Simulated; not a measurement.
# Mg4Si2Pt2, a composed functional: a self-consistent calculation at fixed positions

Program: an electronic-structure code (development build), plane waves with its own PAW datasets. The cell is a crystal's, with a point defect. It was generated, and needn't be a real material.

## Input

Lengths are in Å, energies in eV and positions fractional. Keys for the starting density, mixing and convergence are left out.

```yaml
crystal:
  lattice:
    - [2.111136, 3.654137, 0.003306]
    - [-2.138503, 3.669938, 0.017847]
    - [-0.029198, 0.024523, 8.39821]
  atoms:
    - { symbol: Mg, position: [0.355696, 0.365764, 0.579017] }
    - { symbol: Si, position: [0.630969, 0.661308, 0.073239] }
    - { symbol: Mg, position: [0.323749, 0.312901, 0.91704] }
    - { symbol: Mg, position: [0.60887, 0.705735, 0.419521] }
    - { symbol: Pt, position: [0.359875, 0.340713, 0.248885] }
    - { symbol: Pt, position: [0.664296, 0.703828, 0.740301] }
    - { symbol: Si, position: [0.022264, 0.943829, 0.251156] }
    - { symbol: Mg, position: [0.959752, 0.044711, 0.750023] }
kpoints:
  mp_grid: { grid: [5, 5, 2], shift: [0.0, 0.5, 0.5] }
magnetization:
  spin_polarized: false
scf:
  occupations: { method: fermi_dirac }
  lower_state_search: "off"
hamiltonian:
  pseudopotentials: { kind: paw }
  xc: { exchange: r2scan, correlation: pbesol }
basis:
  ecutwfc: 500
```

## Result

- Free energy: -34098.0547 eV per cell, -4262.2568 eV per atom (its zero depends on the PAW datasets)
- Energy extrapolated to zero smearing: -34098.0008 eV per cell
- Valence electrons: 84
- k-points at the start of the run: 25
- Spin: not polarised

Electrons near each atom are the smooth valence density's integral over a sphere (radii in Å: Mg 1.40, Si 1.40, Pt 1.40). The spheres may overlap, only waves up to 11 Å⁻¹ are summed, and the values aren't ionic charges.

| Atom | Electrons |
|---|---|
| Mg 1 | 9.21 |
| Si 2 | 3.24 |
| Mg 3 | 9.17 |
| Mg 4 | 9.22 |
| Pt 5 | 17.36 |
| Pt 6 | 17.31 |
| Si 7 | 3.70 |
| Mg 8 | 9.64 |

Long-wave Fourier components of the smooth valence density, as the integral over the cell of the density times exp(-iG·r), in electrons:

| h k l | d, Å | Re | Im |
|---|---|---|---|
| 0 0 1 | 8.398 | -6.25 | 9.16 |
| 0 0 2 | 4.199 | -23.8 | 3.54 |
| 0 1 0 | 3.688 | -12.7 | -4.05 |
| 1 0 0 | 3.664 | -20.9 | -4.02 |
| 1 1 0 | 3.662 | -13.1 | 7.59 |
| 0 1 1 | 3.387 | -5.88 | -0.61 |
| 0 1 -1 | 3.365 | 12.1 | -13.5 |
| 1 1 1 | 3.364 | 10.2 | 3.89 |
| 1 0 -1 | 3.362 | 18.5 | -11.2 |
| 1 0 1 | 3.354 | -7.11 | 2.17 |
| 1 1 -1 | 3.350 | -10.9 | 3.71 |
| 0 0 3 | 2.799 | 1.20 | 0.04 |
| 0 1 2 | 2.783 | -6.85 | -0.73 |
| 1 1 2 | 2.768 | 2.64 | -3.83 |

This state isn't known to be the ground state.
